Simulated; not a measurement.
# Ni4Pr4CdNb, PBE: a self-consistent calculation at fixed positions

Program: an electronic-structure code (development build), plane waves with its own PAW datasets. The cell is a crystal's, with a point defect. It was generated, and needn't be a real material.

## Input

Lengths are in Å, energies in eV and positions fractional. Keys for the starting density, mixing and convergence are left out.

```yaml
crystal:
  lattice:
    - [7.219444, -0.007609, -0.024599]
    - [-0.007609, 7.293738, -0.037009]
    - [-0.012446, -0.018725, 3.632995]
  atoms:
    - { symbol: Ni, position: [0.36649, 0.843053, 0.997442] }
    - { symbol: Ni, position: [0.108156, 0.374939, 0.01672] }
    - { symbol: Ni, position: [0.634403, 0.120677, 0.934038] }
    - { symbol: Ni, position: [0.904704, 0.628384, 0.975031] }
    - { symbol: Pr, position: [0.181351, 0.672697, 0.45637] }
    - { symbol: Pr, position: [0.341448, 0.169692, 0.490382] }
    - { symbol: Pr, position: [0.813521, 0.334242, 0.514031] }
    - { symbol: Pr, position: [0.665069, 0.823735, 0.541121] }
    - { symbol: Cd, position: [0.026581, 0.00186, 0.007666] }
    - { symbol: Nb, position: [0.4881, 0.486729, 0.980314] }
kpoints:
  mp_grid: { grid: [3, 3, 5], shift: [0.0, 0.5, 0.0] }
magnetization:
  spin_polarized: false
scf:
  occupations: { method: fermi_dirac }
  lower_state_search: "off"
hamiltonian:
  pseudopotentials: { kind: paw }
  xc: pbe
basis:
  ecutwfc: 420
```

## Result

- Free energy: -63903.8648 eV per cell, -6390.3865 eV per atom (its zero depends on the PAW datasets)
- Energy extrapolated to zero smearing: -63903.2011 eV per cell
- Valence electrons: 157
- k-points at the start of the run: 23
- Spin: not polarised

Electrons near each atom are the smooth valence density's integral over a sphere (radii in Å: Ni 1.38, Pr 1.40, Cd 1.40, Nb 1.40). The spheres may overlap, only waves up to 11 Å⁻¹ are summed, and the values aren't ionic charges.

| Atom | Electrons |
|---|---|
| Ni 1 | 17.88 |
| Ni 2 | 17.76 |
| Ni 3 | 17.82 |
| Ni 4 | 17.78 |
| Pr 5 | 10.76 |
| Pr 6 | 10.61 |
| Pr 7 | 10.64 |
| Pr 8 | 10.61 |
| Cd 9 | 18.88 |
| Nb 10 | 11.27 |

Long-wave Fourier components of the smooth valence density, as its integral over the cell times exp(-iG·r), in electrons:

| h k l | d, Å | Re | Im |
|---|---|---|---|
| 0 1 0 | 7.293 | 4.49 | 2.02 |
| 1 0 0 | 7.219 | 8.70 | -4.61 |
| 1 -1 0 | 5.136 | -18.6 | 0.04 |
| 1 1 0 | 5.125 | -7.81 | 0.65 |
| 0 2 0 | 3.647 | 1.90 | -0.15 |
| 0 0 1 | 3.633 | 52.9 | 7.36 |
| 2 0 0 | 3.610 | 11.6 | -4.45 |
| 0 1 -1 | 3.265 | 3.38 | -0.87 |
| 1 -2 0 | 3.258 | -8.15 | 2.67 |
| 1 0 -1 | 3.254 | 22.8 | 1.02 |
| 1 2 0 | 3.252 | 29.2 | 0.16 |
| 0 1 1 | 3.239 | 6.12 | 5.62 |
| 2 -1 0 | 3.238 | 22.7 | -7.70 |
| 1 0 1 | 3.236 | 2.62 | -10.9 |

This state isn't known to be the ground state.
